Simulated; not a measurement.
# O6Sr2ReDy, PBE: a self-consistent calculation at fixed positions

Program: an electronic-structure code (development build), plane waves with its own PAW datasets. The cell is disordered. It was generated, and needn't be a real material.

## Input

Lengths are in Å, energies in eV and positions fractional. Keys for the starting density, mixing and convergence are left out.

```yaml
crystal:
  lattice:
    - [5.117698, 0.97961, 0.478209]
    - [1.277523, 5.397609, 0.207667]
    - [1.197472, -0.551174, 5.505112]
  atoms:
    - { symbol: O, position: [0.420713, 0.584965, 0.428652] }
    - { symbol: O, position: [0.687308, 0.386338, 0.648636] }
    - { symbol: O, position: [0.881675, 0.980973, 0.570566] }
    - { symbol: O, position: [0.389978, 0.303043, 0.470078] }
    - { symbol: O, position: [0.5883, 0.735568, 0.045419] }
    - { symbol: O, position: [0.691027, 0.860514, 0.256864] }
    - { symbol: Sr, position: [0.125225, 0.551081, 0.927033] }
    - { symbol: Sr, position: [0.422223, 0.930295, 0.699108] }
    - { symbol: Re, position: [0.221253, 0.105009, 0.258547] }
    - { symbol: Dy, position: [0.727357, 0.233099, 0.053533] }
kpoints:
  mp_grid: { grid: [4, 4, 4], shift: [0.0, 0.0, 0.5] }
magnetization:
  spin_polarized: false
scf:
  occupations: { method: fermi_dirac }
  lower_state_search: "off"
hamiltonian:
  pseudopotentials: { kind: paw }
  xc: pbe
basis:
  ecutwfc: 420
```

## Result

- Free energy: -31951.9933 eV per cell, -3195.1993 eV per atom (its zero depends on the PAW datasets)
- Energy extrapolated to zero smearing: -31951.5690 eV per cell
- Valence electrons: 91
- k-points at the start of the run: 32
- Spin: not polarised

Electrons near each atom are the smooth valence density's integral over a sphere (radii in Å: O 0.95, Sr 1.40, Re 1.40, Dy 1.40). The spheres may overlap, only waves up to 11 Å⁻¹ are summed, and the values aren't ionic charges.

| Atom | Electrons |
|---|---|
| O 1 | 5.45 |
| O 2 | 5.41 |
| O 3 | 5.41 |
| O 4 | 5.55 |
| O 5 | 5.57 |
| O 6 | 5.54 |
| Sr 7 | 8.19 |
| Sr 8 | 8.30 |
| Re 9 | 13.41 |
| Dy 10 | 18.02 |

Long-wave Fourier components of the smooth valence density, as its integral over the cell times exp(-iG·r), in electrons:

| h k l | d, Å | Re | Im |
|---|---|---|---|
| 0 0 1 | 5.384 | 6.03 | -10.9 |
| 0 1 0 | 5.011 | 8.65 | -14.1 |
| 1 0 0 | 4.538 | -14.6 | 6.97 |
| 1 1 0 | 4.448 | 7.29 | -2.05 |
| 1 0 1 | 4.160 | 3.00 | 14.5 |
| 0 1 -1 | 3.957 | 3.53 | 3.14 |
| 1 1 1 | 3.773 | -2.22 | 3.07 |
| 0 1 1 | 3.434 | -8.39 | -11.4 |
| 1 1 -1 | 3.164 | 5.24 | -5.09 |
| 1 0 -1 | 3.038 | 5.57 | 10.0 |
| 1 -1 1 | 2.829 | -17.0 | -7.70 |
| 1 -1 0 | 2.815 | -2.01 | 2.84 |
| 1 2 0 | 2.750 | -3.65 | -21.0 |
| 1 0 2 | 2.712 | 15.9 | 13.2 |

This state isn't known to be the ground state.
